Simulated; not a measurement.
# Sc2Cr4Se8, r2SCAN: a self-consistent calculation at fixed positions

Program: an electronic-structure code (development build), plane waves with its own PAW datasets. The cell is a known structure type with other elements put in, at an estimated volume. It was generated, and needn't be a real material.

## Input

Lengths are in Å, energies in eV and positions fractional. Keys for the starting density, mixing and convergence are left out.

```yaml
crystal:
  lattice:
    - [0.0, 5.295033, 5.295033]
    - [5.295033, 0.0, 5.295033]
    - [5.295033, 5.295033, 0.0]
  atoms:
    - { symbol: Sc, position: [0.0, 0.0, 0.0] }
    - { symbol: Sc, position: [0.25, 0.25, 0.25] }
    - { symbol: Cr, position: [0.625, 0.625, 0.625] }
    - { symbol: Cr, position: [0.125, 0.625, 0.625] }
    - { symbol: Cr, position: [0.625, 0.625, 0.125] }
    - { symbol: Cr, position: [0.625, 0.125, 0.625] }
    - { symbol: Se, position: [0.3849, 0.3849, 0.3849] }
    - { symbol: Se, position: [0.4047, 0.8651, 0.8651] }
    - { symbol: Se, position: [0.3849, 0.3849, 0.8453] }
    - { symbol: Se, position: [0.8651, 0.4047, 0.8651] }
    - { symbol: Se, position: [0.8453, 0.3849, 0.3849] }
    - { symbol: Se, position: [0.8651, 0.8651, 0.8651] }
    - { symbol: Se, position: [0.3849, 0.8453, 0.3849] }
    - { symbol: Se, position: [0.8651, 0.8651, 0.4047] }
kpoints:
  mp_grid: { grid: [3, 3, 3], shift: [0.0, 0.0, 0.0] }
magnetization:
  spin_polarized: false
scf:
  occupations: { method: fermi_dirac }
  lower_state_search: "off"
hamiltonian:
  pseudopotentials: { kind: paw }
  xc: r2scan
basis:
  ecutwfc: 500
```

## Result

- Free energy: -61643.2288 eV per cell, -4403.0878 eV per atom (its zero depends on the PAW datasets)
- Energy extrapolated to zero smearing: -61642.8663 eV per cell
- Valence electrons: 206
- k-points at the start of the run: 4
- Spin: not polarised

Electrons near each atom are the smooth valence density's integral over a sphere (radii in Å: Sc 1.40, Cr 1.40, Se 1.40). The spheres may overlap, only waves up to 11 Å⁻¹ are summed, and the values aren't ionic charges.

| Atom | Electrons |
|---|---|
| Sc 1 | 9.75 |
| Sc 2 | 9.75 |
| Cr 3 | 13.27 |
| Cr 4 | 13.27 |
| Cr 5 | 13.27 |
| Cr 6 | 13.27 |
| Se 7 | 15.25 |
| Se 8 | 15.25 |
| Se 9 | 15.25 |
| Se 10 | 15.25 |
| Se 11 | 15.25 |
| Se 12 | 15.25 |
| Se 13 | 15.25 |
| Se 14 | 15.25 |

Long-wave Fourier components of the smooth valence density, as its integral over the cell times exp(-iG·r), in electrons:

| h k l | d, Å | Re | Im |
|---|---|---|---|
| 0 0 1 | 6.114 | -16.0 | 16.0 |
| 0 1 0 | 6.114 | -16.0 | 16.0 |
| 1 0 0 | 6.114 | -16.0 | 16.0 |
| 1 1 1 | 6.114 | -16.0 | -16.0 |
| 0 1 -1 | 3.744 | 16.2 | 0.00 |
| 1 0 -1 | 3.744 | 16.2 | 0.00 |
| 1 1 2 | 3.744 | 16.2 | 0.00 |
| 1 2 1 | 3.744 | 16.2 | 0.00 |
| 1 -1 0 | 3.744 | 16.2 | 0.00 |
| 2 1 1 | 3.744 | 16.2 | 0.00 |
| 0 1 2 | 3.193 | 18.4 | 18.4 |
| 0 2 1 | 3.193 | 18.4 | 18.4 |
| 1 0 2 | 3.193 | 18.4 | 18.4 |
| 1 1 -1 | 3.193 | 18.4 | -18.4 |

This state isn't known to be the ground state.
